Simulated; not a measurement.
# Bi2, r2SCAN: a self-consistent calculation at fixed positions

Program: an electronic-structure code (development build), plane waves with its own PAW datasets. The system is an isolated atom, molecule or cluster in a periodic box.

## Input

Lengths are in Å, energies in eV and positions fractional. Keys for the starting density, mixing and convergence are left out.

```yaml
crystal:
  lattice:
    - [12.442312, 0.0, 0.0]
    - [0.0, 12.442312, 0.0]
    - [0.0, 0.0, 12.442312]
  atoms:
    - { symbol: Bi, position: [0.5, 0.5, 0.399228345], spin: 1.0 }
    - { symbol: Bi, position: [0.5, 0.5, 0.600771655] }
kpoints:
  mp_grid: { grid: [1, 1, 1], shift: [0.0, 0.0, 0.0] }
magnetization:
  spin_polarized: true
scf:
  occupations: { method: fermi_dirac, width: 0.0142 }
hamiltonian:
  pseudopotentials: { kind: paw }
  xc: r2scan
basis:
  ecutwfc: 500
total_charge: 1
```

## Result

- Free energy: -24813.3926 eV per cell, -12406.6963 eV per atom (its zero depends on the PAW datasets)
- Energy extrapolated to zero smearing: -24813.3926 eV per cell
- Valence electrons: 29
- k-points at the start of the run: 1 (the crystal's symmetry wasn't imposed)
- Spin: collinear
- Total spin moment of the cell: about 1.0 μB

Electrons near each atom are the smooth valence density's integral over a sphere (radii in Å: Bi 1.40). The spheres may overlap, only waves up to 11 Å⁻¹ are summed, and the values aren't ionic charges. The spin moments are the program's own, from other spheres that don't overlap.

| Atom | Electrons | Spin moment, μB |
|---|---|---|
| Bi 1 | 12.81 | 0.11 |
| Bi 2 | 12.81 | 0.11 |

Long-wave Fourier components of the smooth valence density, as its integral over the cell times exp(-iG·r), in electrons:

| h k l | d, Å | Re | Im |
|---|---|---|---|
| 0 0 1 | 12.442 | -22.5 | 0.00 |
| 0 1 0 | 12.442 | -27.9 | 0.00 |
| 1 0 0 | 12.442 | -27.9 | 0.00 |
| 0 1 1 | 8.798 | 21.6 | 0.00 |
| 0 1 -1 | 8.798 | 21.6 | 0.00 |
| 1 0 1 | 8.798 | 21.6 | 0.00 |
| 1 0 -1 | 8.798 | 21.6 | 0.00 |
| 1 1 0 | 8.798 | 26.7 | 0.00 |
| 1 -1 0 | 8.798 | 26.9 | 0.00 |
| 1 1 1 | 7.184 | -20.7 | 0.00 |
| 1 1 -1 | 7.184 | -20.7 | 0.00 |
| 1 -1 1 | 7.184 | -20.9 | 0.00 |
| 1 -1 -1 | 7.184 | -20.9 | 0.00 |
| 0 0 2 | 6.221 | 7.63 | 0.00 |

This state isn't known to be the ground state.
